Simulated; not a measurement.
# Ge2Mn2O7, a composed functional: a self-consistent calculation at fixed positions

Program: an electronic-structure code (development build), plane waves with its own PAW datasets. The cell is a known structure type with other elements put in, then strained and with its atoms displaced. It was generated, and needn't be a real material.

## Input

Lengths are in Å, energies in eV and positions fractional. Keys for the starting density, mixing and convergence are left out.

```yaml
crystal:
  lattice:
    - [3.259592, 4.195676, -0.042428]
    - [3.343921, -4.26064, 0.02933]
    - [1.044084, 0.028192, -4.540058]
  atoms:
    - { symbol: Ge, position: [0.746892, 0.768324, 0.406374] }
    - { symbol: Ge, position: [0.212932, 0.249629, 0.603441] }
    - { symbol: Mn, position: [0.69111, 0.325165, 0.996304] }
    - { symbol: Mn, position: [0.292596, 0.685796, 0.030622] }
    - { symbol: O, position: [0.597678, 0.591636, 0.721435] }
    - { symbol: O, position: [0.369503, 0.395287, 0.279372] }
    - { symbol: O, position: [0.988462, 0.015973, 0.521587] }
    - { symbol: O, position: [0.609723, 0.916659, 0.214553] }
    - { symbol: O, position: [0.067022, 0.390207, 0.792023] }
    - { symbol: O, position: [0.38598, 0.098014, 0.783331] }
    - { symbol: O, position: [0.94975, 0.615991, 0.205927] }
kpoints:
  mp_grid: { grid: [4, 4, 4], shift: [0.0, 0.5, 0.0] }
magnetization:
  spin_polarized: false
scf:
  occupations: { method: fermi_dirac, width: 0.0697 }
  lower_state_search: "off"
hamiltonian:
  pseudopotentials: { kind: paw }
  xc: { exchange: { pbe: 0.45, rpw86: 0.55 }, correlation: vwn5 }
basis:
  ecutwfc: 420
```

## Result

- Free energy: -20614.9530 eV per cell, -1874.0866 eV per atom (its zero depends on the PAW datasets)
- Energy extrapolated to zero smearing: -20614.8137 eV per cell
- Valence electrons: 100
- k-points at the start of the run: 32
- Spin: not polarised

Electrons near each atom are the smooth valence density's integral over a sphere (radii in Å: Ge 1.40, Mn 1.40, O 0.95). The spheres may overlap, only waves up to 11 Å⁻¹ are summed, and the values aren't ionic charges.

| Atom | Electrons |
|---|---|
| Ge 1 | 16.36 |
| Ge 2 | 17.57 |
| Mn 3 | 14.30 |
| Mn 4 | 14.62 |
| O 5 | 5.91 |
| O 6 | 5.92 |
| O 7 | 5.96 |
| O 8 | 5.99 |
| O 9 | 6.05 |
| O 10 | 5.82 |
| O 11 | 5.81 |

Long-wave Fourier components of the smooth valence density, as its integral over the cell times exp(-iG·r), in electrons:

| h k l | d, Å | Re | Im |
|---|---|---|---|
| 0 1 0 | 5.177 | -11.9 | -0.97 |
| 1 0 0 | 5.062 | -6.33 | -1.24 |
| 0 0 1 | 4.537 | 3.83 | -0.64 |
| 1 -1 0 | 4.227 | 11.9 | 4.07 |
| 1 0 1 | 3.748 | 1.24 | 0.98 |
| 0 1 1 | 3.746 | 5.94 | 0.56 |
| 1 1 0 | 3.216 | -9.43 | 0.14 |
| 0 1 -1 | 3.154 | -32.2 | 0.30 |
| 1 -1 1 | 3.119 | -36.0 | -1.94 |
| 1 0 -1 | 3.101 | -22.5 | -2.87 |
| 1 -1 -1 | 3.067 | -40.5 | -8.29 |
| 1 1 1 | 2.958 | 40.7 | 1.11 |
| 1 -2 0 | 2.603 | 14.8 | 3.34 |
| 0 2 0 | 2.588 | -17.9 | 1.90 |

This state isn't known to be the ground state.
